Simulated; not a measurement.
# Eu2Ru4Cl4, PBE: a self-consistent calculation at fixed positions

Program: an electronic-structure code (development build), plane waves with its own PAW datasets. The cell is a crystal's, with a point defect. It was generated, and needn't be a real material.

## Input

Lengths are in Å, energies in eV and positions fractional. Keys for the starting density, mixing and convergence are left out.

```yaml
crystal:
  lattice:
    - [-2.278863, 2.258015, 5.046746]
    - [4.407154, -0.109551, -0.018028]
    - [2.059762, 6.809561, -5.158643]
  atoms:
    - { symbol: Eu, position: [0.995985, 0.996407, 0.003454] }
    - { symbol: Eu, position: [0.488009, 0.979875, 0.497665] }
    - { symbol: Ru, position: [0.125693, 0.290368, 0.633406] }
    - { symbol: Cl, position: [0.614219, 0.254262, 0.117516] }
    - { symbol: Ru, position: [0.383817, 0.74436, 0.867563] }
    - { symbol: Ru, position: [0.854403, 0.712711, 0.362326] }
    - { symbol: Cl, position: [0.026222, 0.355258, 0.311842] }
    - { symbol: Cl, position: [0.530644, 0.3563, 0.817518] }
    - { symbol: Ru, position: [0.473211, 0.663763, 0.176125] }
    - { symbol: Cl, position: [0.958117, 0.637531, 0.674961] }
kpoints:
  mp_grid: { grid: [4, 5, 2], shift: [0.0, 0.5, 0.0] }
magnetization:
  spin_polarized: false
scf:
  occupations: { method: fermi_dirac }
  lower_state_search: "off"
hamiltonian:
  pseudopotentials: { kind: paw }
  xc: pbe
basis:
  ecutwfc: 420
```

## Result

- Free energy: -45349.2716 eV per cell, -4534.9272 eV per atom (its zero depends on the PAW datasets)
- Energy extrapolated to zero smearing: -45348.2570 eV per cell
- Valence electrons: 126
- k-points at the start of the run: 22
- Spin: not polarised

Electrons near each atom are the smooth valence density's integral over a sphere (radii in Å: Eu 1.40, Ru 1.40, Cl 1.28). The spheres may overlap, only waves up to 11 Å⁻¹ are summed, and the values aren't ionic charges.

| Atom | Electrons |
|---|---|
| Eu 1 | 14.67 |
| Eu 2 | 14.68 |
| Ru 3 | 15.11 |
| Cl 4 | 6.40 |
| Ru 5 | 15.10 |
| Ru 6 | 15.17 |
| Cl 7 | 6.31 |
| Cl 8 | 6.40 |
| Ru 9 | 15.18 |
| Cl 10 | 6.37 |

Long-wave Fourier components of the smooth valence density, as its integral over the cell times exp(-iG·r), in electrons:

| h k l | d, Å | Re | Im |
|---|---|---|---|
| 0 0 1 | 8.347 | -0.90 | -1.85 |
| 1 0 0 | 5.349 | -4.47 | -5.57 |
| 1 0 -1 | 5.064 | -25.8 | -6.07 |
| 0 0 2 | 4.174 | 3.67 | 0.45 |
| 1 0 1 | 4.096 | 11.0 | -0.67 |
| 1 -1 -1 | 4.051 | 14.8 | 12.3 |
| 0 1 0 | 4.025 | 2.36 | 15.5 |
| 1 -1 0 | 3.959 | 5.25 | 14.1 |
| 0 1 1 | 3.803 | 13.2 | 8.22 |
| 1 0 -2 | 3.734 | 9.66 | 1.90 |
| 0 1 -1 | 3.471 | -8.75 | 4.12 |
| 1 -1 -2 | 3.396 | -13.8 | 1.41 |
| 1 -1 1 | 3.237 | 7.57 | -0.80 |
| 0 1 2 | 3.082 | 8.22 | -0.53 |

This state isn't known to be the ground state.
